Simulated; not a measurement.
# F24Cr4Cs8, r2SCAN: a self-consistent calculation at fixed positions

Program: an electronic-structure code (development build), plane waves with its own PAW datasets. The cell is disordered. It was generated, and needn't be a real material.

## Input

Lengths are in Å, energies in eV and positions fractional. Keys for the starting density, mixing and convergence are left out.

```yaml
crystal:
  lattice:
    - [7.303723, 0.143235, -1.832031]
    - [1.480318, 9.611457, -2.309555]
    - [6.481265, -2.433405, 10.573612]
  atoms:
    - { symbol: F, position: [0.916167, 0.698738, 0.546626] }
    - { symbol: F, position: [0.201742, 0.559563, 0.515708] }
    - { symbol: F, position: [0.993228, 0.387994, 0.80701] }
    - { symbol: F, position: [0.898546, 0.873564, 0.179136] }
    - { symbol: F, position: [0.893674, 0.80094, 0.710327] }
    - { symbol: F, position: [0.401266, 0.99801, 0.705505] }
    - { symbol: F, position: [0.157402, 0.196399, 0.805918] }
    - { symbol: F, position: [0.836025, 0.09904, 0.134914] }
    - { symbol: F, position: [0.459486, 0.445322, 0.493829] }
    - { symbol: F, position: [0.221308, 0.847617, 0.633653] }
    - { symbol: F, position: [0.065987, 0.627236, 0.672183] }
    - { symbol: F, position: [0.221059, 0.850387, 0.879711] }
    - { symbol: F, position: [0.312822, 0.551835, 0.649362] }
    - { symbol: F, position: [0.408589, 0.526468, 0.390261] }
    - { symbol: F, position: [0.103282, 0.219619, 0.169152] }
    - { symbol: F, position: [0.412527, 0.918227, 0.817273] }
    - { symbol: F, position: [0.066023, 0.538304, 0.777449] }
    - { symbol: F, position: [0.172769, 0.681865, 0.814456] }
    - { symbol: F, position: [0.406288, 0.71916, 0.41264] }
    - { symbol: F, position: [0.175559, 0.212264, 0.990392] }
    - { symbol: F, position: [0.553482, 0.095403, 0.279086] }
    - { symbol: F, position: [0.236493, 0.040635, 0.511822] }
    - { symbol: F, position: [0.994326, 0.997095, 0.730488] }
    - { symbol: F, position: [0.331031, 0.478654, 0.754868] }
    - { symbol: Cr, position: [0.65624, 0.022693, 0.764417] }
    - { symbol: Cr, position: [0.534899, 0.885974, 0.323047] }
    - { symbol: Cr, position: [0.560727, 0.763669, 0.565433] }
    - { symbol: Cr, position: [0.929128, 0.192778, 0.666937] }
    - { symbol: Cs, position: [0.122722, 0.273096, 0.413365] }
    - { symbol: Cs, position: [0.06425, 0.850037, 0.366792] }
    - { symbol: Cs, position: [0.530012, 0.182186, 0.568564] }
    - { symbol: Cs, position: [0.207866, 0.576124, 0.010407] }
    - { symbol: Cs, position: [0.46764, 0.957938, 0.05971] }
    - { symbol: Cs, position: [0.814144, 0.520233, 0.275393] }
    - { symbol: Cs, position: [0.68173, 0.577735, 0.742514] }
    - { symbol: Cs, position: [0.736344, 0.284869, 0.978354] }
kpoints:
  mp_grid: { grid: [3, 2, 2], shift: [0.0, 0.5, 0.5] }
magnetization:
  spin_polarized: false
scf:
  occupations: { method: fermi_dirac, width: 0.0885 }
  lower_state_search: "off"
hamiltonian:
  pseudopotentials: { kind: paw }
  xc: r2scan
basis:
  ecutwfc: 500
```

## Result

- Free energy: -78398.4925 eV per cell, -2177.7359 eV per atom (its zero depends on the PAW datasets)
- Energy extrapolated to zero smearing: -78398.0832 eV per cell
- Valence electrons: 296
- k-points at the start of the run: 6
- Spin: not polarised

Electrons near each atom are the smooth valence density's integral over a sphere (radii in Å: F 0.96, Cr 1.40, Cs 1.40). The spheres may overlap, only waves up to 11 Å⁻¹ are summed, and the values aren't ionic charges.

| Atom | Electrons |
|---|---|
| F 1 | 6.62 |
| F 2 | 6.53 |
| F 3 | 6.58 |
| F 4 | 6.60 |
| F 5 | 6.59 |
| F 6 | 6.61 |
| F 7 | 6.54 |
| F 8 | 6.52 |
| F 9 | 6.58 |
| F 10 | 6.56 |
| F 11 | 6.54 |
| F 12 | 6.49 |
| F 13 | 6.54 |
| F 14 | 6.58 |
| F 15 | 6.60 |
| F 16 | 6.60 |
| F 17 | 6.59 |
| F 18 | 6.53 |
| F 19 | 6.63 |
| F 20 | 6.51 |
| F 21 | 6.60 |
| F 22 | 6.65 |
| F 23 | 6.57 |
| F 24 | 6.67 |
| Cr 25 | 12.58 |
| Cr 26 | 12.52 |
| Cr 27 | 12.47 |
| Cr 28 | 12.57 |
| Cs 29 | 6.67 |
| Cs 30 | 6.68 |
| Cs 31 | 6.68 |
| Cs 32 | 6.66 |
| Cs 33 | 6.66 |
| Cs 34 | 6.68 |
| Cs 35 | 6.68 |
| Cs 36 | 6.66 |

Long-wave Fourier components of the smooth valence density, as its integral over the cell times exp(-iG·r), in electrons:

| h k l | d, Å | Re | Im |
|---|---|---|---|
| 0 0 1 | 11.128 | -42.9 | 61.3 |
| 0 1 0 | 8.975 | 22.3 | 22.2 |
| 0 1 -1 | 8.893 | 20.2 | -22.5 |
| 1 0 1 | 7.137 | 43.1 | 28.5 |
| 1 0 0 | 6.790 | 4.53 | -33.6 |
| 1 1 0 | 6.580 | -7.94 | 0.25 |
| 0 1 1 | 5.941 | 4.40 | -35.9 |
| 1 1 1 | 5.884 | -12.1 | 3.19 |
| 0 1 -2 | 5.869 | -17.1 | 7.82 |
| 0 0 2 | 5.564 | -40.5 | -8.75 |
| 1 1 -1 | 5.466 | 4.17 | -6.90 |
| 1 0 2 | 5.446 | -0.76 | -43.9 |
| 1 -1 1 | 5.329 | -17.8 | -23.1 |
| 1 0 -1 | 5.006 | 2.51 | -13.4 |

This state isn't known to be the ground state.
